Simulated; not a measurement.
# Ga3Nb, a composed functional: a self-consistent calculation at fixed positions

Program: an electronic-structure code (development build), plane waves with its own PAW datasets. The cell is a known structure type with other elements put in, at an estimated volume. It was generated, and needn't be a real material.

## Input

Lengths are in Å, energies in eV and positions fractional. Keys for the starting density, mixing and convergence are left out.

```yaml
crystal:
  lattice:
    - [0.0, 3.79296929, 0.0]
    - [3.79296929, 0.0, 0.0]
    - [1.89648465, 1.89648465, -4.47350189]
  atoms:
    - { symbol: Ga, position: [0.5, 0.5, 0.0] }
    - { symbol: Nb, position: [0.0, 0.0, 0.0] }
    - { symbol: Ga, position: [0.75, 0.25, 0.5] }
    - { symbol: Ga, position: [0.25, 0.75, 0.5] }
kpoints:
  mp_grid: { grid: [5, 5, 4], shift: [0.5, 0.5, 0.5] }
magnetization:
  spin_polarized: false
scf:
  occupations: { method: fermi_dirac }
  lower_state_search: "off"
hamiltonian:
  pseudopotentials: { kind: paw }
  xc:
    exchange: { pbe: { weight: 1.0, kappa: 0.651, mu: 0.1582 } }
    correlation: pbe
basis:
  ecutwfc: 420
```

## Result

- Free energy: -15770.5690 eV per cell, -3942.6422 eV per atom (its zero depends on the PAW datasets)
- Energy extrapolated to zero smearing: -15770.5574 eV per cell
- Valence electrons: 52
- k-points at the start of the run: 30
- Spin: not polarised

Electrons near each atom are the smooth valence density's integral over a sphere (radii in Å: Ga 1.40, Nb 1.40). The spheres may overlap, only waves up to 11 Å⁻¹ are summed, and the values aren't ionic charges.

| Atom | Electrons |
|---|---|
| Ga 1 | 12.27 |
| Nb 2 | 11.41 |
| Ga 3 | 12.21 |
| Ga 4 | 12.21 |

Long-wave Fourier components of the smooth valence density, as its integral over the cell times exp(-iG·r), in electrons:

| h k l | d, Å | Re | Im |
|---|---|---|---|
| 0 0 1 | 4.473 | -1.32 | 0.00 |
| 0 1 0 | 3.492 | -1.87 | 0.00 |
| 0 1 1 | 3.492 | -1.87 | 0.00 |
| 1 0 0 | 3.492 | -1.87 | 0.00 |
| 1 0 1 | 3.492 | -1.87 | 0.00 |
| 1 1 1 | 2.682 | -2.60 | 0.00 |
| 1 -1 0 | 2.682 | -2.61 | 0.00 |
| 0 1 2 | 2.344 | -3.01 | 0.00 |
| 0 1 -1 | 2.344 | -3.01 | 0.00 |
| 1 0 2 | 2.344 | -3.01 | 0.00 |
| 1 0 -1 | 2.344 | -3.01 | 0.00 |
| 1 1 0 | 2.300 | 27.7 | 0.00 |
| 1 -1 1 | 2.300 | 27.7 | 0.00 |
| 1 -1 -1 | 2.300 | 27.7 | 0.00 |

This state isn't known to be the ground state.
